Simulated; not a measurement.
# Bi2SnNaF6, a composed functional: a self-consistent calculation at fixed positions

Program: an electronic-structure code (development build), plane waves with its own PAW datasets. The cell is a known structure type with other elements put in, then strained and with its atoms displaced. It was generated, and needn't be a real material.

## Input

Lengths are in Å, energies in eV and positions fractional. Keys for the starting density, mixing and convergence are left out.

```yaml
crystal:
  lattice:
    - [0.086429, 4.058894, 4.145063]
    - [4.300116, 0.060747, 4.170746]
    - [4.355956, 4.140416, 0.004908]
  atoms:
    - { symbol: Bi, position: [0.23477, 0.241872, 0.278723] }
    - { symbol: Bi, position: [0.761075, 0.760638, 0.747108] }
    - { symbol: Sn, position: [0.994534, 0.995575, 0.010066] }
    - { symbol: Na, position: [0.486554, 0.517938, 0.489866] }
    - { symbol: F, position: [0.804145, 0.203489, 0.229616] }
    - { symbol: F, position: [0.245753, 0.787802, 0.175984] }
    - { symbol: F, position: [0.24279, 0.770401, 0.758525] }
    - { symbol: F, position: [0.784334, 0.268276, 0.753305] }
    - { symbol: F, position: [0.222612, 0.260656, 0.755834] }
    - { symbol: F, position: [0.765279, 0.765456, 0.249401] }
kpoints:
  mp_grid: { grid: [4, 4, 4], shift: [0.0, 0.0, 0.5] }
magnetization:
  spin_polarized: false
scf:
  occupations: { method: fermi_dirac }
  lower_state_search: "off"
hamiltonian:
  pseudopotentials: { kind: paw }
  xc:
    exchange: { pbe: { weight: 1.0, kappa: 0.924, mu: 0.2446 } }
    correlation: { pbe: { weight: 1.0, beta: 0.0823 } }
basis:
  ecutwfc: 420
```

## Result

- Free energy: -37258.5029 eV per cell, -3725.8503 eV per atom (its zero depends on the PAW datasets)
- Energy extrapolated to zero smearing: -37258.4296 eV per cell
- Valence electrons: 95
- k-points at the start of the run: 32
- Spin: not polarised

Electrons near each atom are the smooth valence density's integral over a sphere (radii in Å: Bi 1.40, Sn 1.40, Na 1.40, F 0.96). The spheres may overlap, only waves up to 11 Å⁻¹ are summed, and the values aren't ionic charges.

| Atom | Electrons |
|---|---|
| Bi 1 | 12.66 |
| Bi 2 | 12.66 |
| Sn 3 | 13.89 |
| Na 4 | 8.50 |
| F 5 | 6.81 |
| F 6 | 6.92 |
| F 7 | 6.73 |
| F 8 | 6.76 |
| F 9 | 6.73 |
| F 10 | 6.77 |

Long-wave Fourier components of the smooth valence density, as its integral over the cell times exp(-iG·r), in electrons:

| h k l | d, Å | Re | Im |
|---|---|---|---|
| 1 1 1 | 4.869 | 8.86 | -0.53 |
| 0 0 1 | 4.863 | 5.18 | -0.24 |
| 0 1 0 | 4.776 | 7.95 | 1.21 |
| 1 0 0 | 4.737 | 10.4 | -0.72 |
| 0 1 1 | 4.283 | 9.39 | -0.95 |
| 1 1 0 | 4.155 | 8.87 | -3.22 |
| 1 0 1 | 4.067 | 9.76 | -0.33 |
| 1 1 2 | 3.001 | 21.0 | -4.86 |
| 1 2 1 | 2.993 | 19.4 | -3.00 |
| 1 0 -1 | 2.971 | 19.0 | 0.36 |
| 0 1 -1 | 2.914 | 19.7 | 5.82 |
| 1 -1 0 | 2.900 | 19.9 | 4.31 |
| 2 1 1 | 2.899 | 19.7 | -0.15 |
| 1 2 2 | 2.592 | 2.79 | -0.77 |

This state isn't known to be the ground state.
